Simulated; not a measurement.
# Cl6Ag4Ga6, a composed functional: a self-consistent calculation at fixed positions

Program: an electronic-structure code (development build), plane waves with its own PAW datasets. The cell is a known structure type with other elements put in, then strained and with its atoms displaced. It was generated, and needn't be a real material.

## Input

Lengths are in Å, energies in eV and positions fractional. Keys for the starting density, mixing and convergence are left out.

```yaml
crystal:
  lattice:
    - [6.655962, 0.076254, -0.095297]
    - [0.076254, 6.477213, 0.084887]
    - [-0.095977, 0.085493, 6.89396]
  atoms:
    - { symbol: Cl, position: [0.745143, 0.20598, 0.215768] }
    - { symbol: Cl, position: [0.285499, 0.732756, 0.755637] }
    - { symbol: Ag, position: [0.969004, 0.054314, 0.982038] }
    - { symbol: Ag, position: [0.507371, 0.002947, 0.498922] }
    - { symbol: Ag, position: [0.491114, 0.484895, 0.984964] }
    - { symbol: Ag, position: [0.995515, 0.519068, 0.48982] }
    - { symbol: Ga, position: [0.236475, 0.27327, 0.264491] }
    - { symbol: Ga, position: [0.249313, 0.238457, 0.76767] }
    - { symbol: Ga, position: [0.773647, 0.741367, 0.718231] }
    - { symbol: Ga, position: [0.776504, 0.756849, 0.254577] }
    - { symbol: Cl, position: [0.97141, 0.003873, 0.497995] }
    - { symbol: Cl, position: [0.477204, 0.007095, 0.988475] }
    - { symbol: Cl, position: [0.504966, 0.476942, 0.501819] }
    - { symbol: Cl, position: [0.016651, 0.533631, 0.022561] }
    - { symbol: Ga, position: [0.24032, 0.751392, 0.268932] }
    - { symbol: Ga, position: [0.79551, 0.258927, 0.744345] }
kpoints:
  mp_grid: { grid: [3, 3, 3], shift: [0.5, 0.5, 0.0] }
magnetization:
  spin_polarized: false
scf:
  occupations: { method: fermi_dirac }
  lower_state_search: "off"
hamiltonian:
  pseudopotentials: { kind: paw }
  xc:
    exchange: { pbe: { weight: 1.0, kappa: 1.109, mu: 0.1421 } }
    correlation: pbe
basis:
  ecutwfc: 420
```

## Result

- Free energy: -58988.8068 eV per cell, -3686.8004 eV per atom (its zero depends on the PAW datasets)
- Energy extrapolated to zero smearing: -58988.7029 eV per cell
- Valence electrons: 196
- k-points at the start of the run: 14
- Spin: not polarised

Electrons near each atom are the smooth valence density's integral over a sphere (radii in Å: Cl 1.28, Ag 1.40, Ga 1.40). The spheres may overlap, only waves up to 11 Å⁻¹ are summed, and the values aren't ionic charges.

| Atom | Electrons |
|---|---|
| Cl 1 | 6.23 |
| Cl 2 | 6.18 |
| Ag 3 | 18.14 |
| Ag 4 | 17.93 |
| Ag 5 | 17.94 |
| Ag 6 | 18.13 |
| Ga 7 | 11.71 |
| Ga 8 | 11.75 |
| Ga 9 | 11.75 |
| Ga 10 | 11.77 |
| Cl 11 | 6.24 |
| Cl 12 | 6.21 |
| Cl 13 | 6.19 |
| Cl 14 | 6.21 |
| Ga 15 | 11.70 |
| Ga 16 | 11.90 |

Long-wave Fourier components of the smooth valence density, as its integral over the cell times exp(-iG·r), in electrons:

| h k l | d, Å | Re | Im |
|---|---|---|---|
| 0 0 1 | 6.890 | -3.03 | 1.96 |
| 1 0 0 | 6.653 | 6.91 | 2.86 |
| 0 1 0 | 6.474 | -1.17 | -5.32 |
| 1 0 -1 | 4.856 | 9.92 | -0.67 |
| 0 1 1 | 4.781 | 12.5 | -10.5 |
| 1 0 1 | 4.719 | -11.8 | -3.76 |
| 1 1 0 | 4.696 | -11.9 | 6.02 |
| 0 1 -1 | 4.658 | -12.8 | -11.9 |
| 1 -1 0 | 4.586 | 9.00 | 7.05 |
| 1 -1 -1 | 3.886 | 37.1 | 3.37 |
| 1 1 -1 | 3.883 | 32.8 | -6.77 |
| 1 1 1 | 3.878 | 50.3 | 1.69 |
| 1 -1 1 | 3.752 | 35.4 | 11.7 |
| 0 0 2 | 3.445 | 6.34 | 8.05 |

This state isn't known to be the ground state.
